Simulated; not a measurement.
# SnSe3Cu2Zn, r2SCAN: a self-consistent calculation at fixed positions

Program: an electronic-structure code (development build), plane waves with its own PAW datasets. The cell is a crystal's, with a point defect. It was generated, and needn't be a real material.

## Input

Lengths are in Å, energies in eV and positions fractional. Keys for the starting density, mixing and convergence are left out.

```yaml
crystal:
  lattice:
    - [0.014296, 5.637556, -0.008891]
    - [5.654124, 0.014296, 0.015458]
    - [2.818804, 2.834787, -5.627407]
  atoms:
    - { symbol: Sn, position: [0.509355, 0.515207, 0.976533] }
    - { symbol: Se, position: [0.637842, 0.651349, 0.257884] }
    - { symbol: Se, position: [0.12252, 0.087474, 0.269297] }
    - { symbol: Se, position: [0.860639, 0.354647, 0.750445] }
    - { symbol: Cu, position: [0.749298, 0.25243, 0.51084] }
    - { symbol: Cu, position: [0.267713, 0.780756, 0.486705] }
    - { symbol: Zn, position: [0.011017, 0.994577, 0.008069] }
kpoints:
  mp_grid: { grid: [4, 4, 3], shift: [0.5, 0.0, 0.0] }
magnetization:
  spin_polarized: false
scf:
  occupations: { method: fermi_dirac }
  lower_state_search: "off"
hamiltonian:
  pseudopotentials: { kind: paw }
  xc: r2scan
total_charge: 1
basis:
  ecutwfc: 500
```

## Result

- Free energy: -39068.4904 eV per cell, -5581.2129 eV per atom (its zero depends on the PAW datasets)
- Energy extrapolated to zero smearing: -39068.4259 eV per cell
- Valence electrons: 111
- k-points at the start of the run: 24
- Spin: not polarised

Electrons near each atom are the smooth valence density's integral over a sphere (radii in Å: Sn 1.40, Se 1.40, Cu 1.40, Zn 1.40). The spheres may overlap, only waves up to 11 Å⁻¹ are summed, and the values aren't ionic charges.

| Atom | Electrons |
|---|---|
| Sn 1 | 12.12 |
| Se 2 | 15.10 |
| Se 3 | 15.17 |
| Se 4 | 15.18 |
| Cu 5 | 18.31 |
| Cu 6 | 18.39 |
| Zn 7 | 11.14 |

Long-wave Fourier components of the smooth valence density, as its integral over the cell times exp(-iG·r), in electrons:

| h k l | d, Å | Re | Im |
|---|---|---|---|
| 0 0 1 | 5.631 | -15.1 | -13.2 |
| 0 1 0 | 5.064 | -2.49 | -5.77 |
| 1 0 1 | 5.048 | -11.9 | 6.35 |
| 0 1 1 | 5.042 | 12.7 | -12.5 |
| 1 0 0 | 5.035 | 6.99 | 11.6 |
| 1 1 1 | 4.002 | -24.8 | 8.71 |
| 1 -1 0 | 3.982 | -0.58 | -3.34 |
| 1 1 0 | 3.265 | 49.2 | -39.8 |
| 1 -1 1 | 3.260 | 43.0 | -31.5 |
| 1 1 2 | 3.260 | 48.4 | 29.2 |
| 1 -1 -1 | 3.242 | 47.3 | 34.0 |
| 0 1 -1 | 3.135 | -17.4 | 13.5 |
| 1 0 2 | 3.129 | -3.61 | -11.9 |
| 1 0 -1 | 3.120 | 11.6 | -4.48 |

This state isn't known to be the ground state.
